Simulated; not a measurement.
# Fe3Al4, r2SCAN: a self-consistent calculation at fixed positions

Program: an electronic-structure code (development build), plane waves with its own PAW datasets. The cell is a crystal's, with a point defect. It was generated, and needn't be a real material.

## Input

Lengths are in Å, energies in eV and positions fractional. Keys for the starting density, mixing and convergence are left out.

```yaml
crystal:
  lattice:
    - [2.895593, 0.008432, -2.838449]
    - [-0.036743, 5.757866, -0.053606]
    - [2.8391, -0.045175, 2.781956]
  atoms:
    - { symbol: Fe, position: [0.999038, 0.748006, 0.495484], spin: 4.0 }
    - { symbol: Fe, position: [0.504673, 0.242103, 0.994781], spin: -4.0 }
    - { symbol: Fe, position: [0.504956, 0.741973, 0.012067], spin: 4.0 }
    - { symbol: Al, position: [0.998781, 0.999923, 0.00971], spin: 0.0 }
    - { symbol: Al, position: [0.010216, 0.493458, 0.979183], spin: 0.0 }
    - { symbol: Al, position: [0.482516, 0.00844, 0.497545], spin: 0.0 }
    - { symbol: Al, position: [0.495793, 0.501071, 0.501915], spin: 0.0 }
kpoints:
  mp_grid: { grid: [5, 3, 5], shift: [0.0, 0.5, 0.5] }
magnetization:
  spin_polarized: true
scf:
  occupations: { method: fermi_dirac }
hamiltonian:
  pseudopotentials: { kind: paw }
  xc: r2scan
basis:
  ecutwfc: 500
```

## Result

- Free energy: -15619.7803 eV per cell, -2231.3972 eV per atom (its zero depends on the PAW datasets)
- Energy extrapolated to zero smearing: -15619.7082 eV per cell
- Valence electrons: 60
- k-points at the start of the run: 38
- Spin: collinear
- Total spin moment of the cell: about 2.0 μB

Electrons near each atom are the smooth valence density's integral over a sphere (radii in Å: Fe 1.40, Al 1.40). The spheres may overlap, only waves up to 11 Å⁻¹ are summed, and the values aren't ionic charges. The spin moments are the program's own, from other spheres that don't overlap.

| Atom | Electrons | Spin moment, μB |
|---|---|---|
| Fe 1 | 16.05 | 2.04 |
| Fe 2 | 16.09 | -1.65 |
| Fe 3 | 16.08 | 1.89 |
| Al 4 | 2.56 | -0.02 |
| Al 5 | 2.55 | -0.02 |
| Al 6 | 2.57 | -0.02 |
| Al 7 | 2.59 | -0.03 |

Long-wave Fourier components of the smooth valence density, as its integral over the cell times exp(-iG·r), in electrons:

| h k l | d, Å | Re | Im |
|---|---|---|---|
| 0 1 0 | 5.757 | -0.19 | 14.3 |
| 1 0 0 | 4.054 | -13.2 | 0.62 |
| 0 0 1 | 3.973 | 13.1 | -0.85 |
| 1 1 0 | 3.322 | -0.23 | 12.1 |
| 1 -1 0 | 3.308 | -0.03 | -12.1 |
| 0 1 -1 | 3.305 | -1.52 | -12.0 |
| 0 1 1 | 3.236 | 1.81 | -12.1 |
| 0 2 0 | 2.878 | -31.8 | -2.58 |
| 1 0 1 | 2.867 | -31.8 | 0.85 |
| 1 0 -1 | 2.809 | -31.6 | 0.45 |
| 1 -1 1 | 2.580 | 0.95 | 10.3 |
| 1 1 1 | 2.553 | -0.68 | -10.3 |
| 1 1 -1 | 2.544 | 1.01 | -10.1 |
| 1 -1 -1 | 2.506 | -0.72 | 10.2 |

A later search on this cell and these settings reached a state 6.3 meV per atom lower, so the state above isn't the ground state.
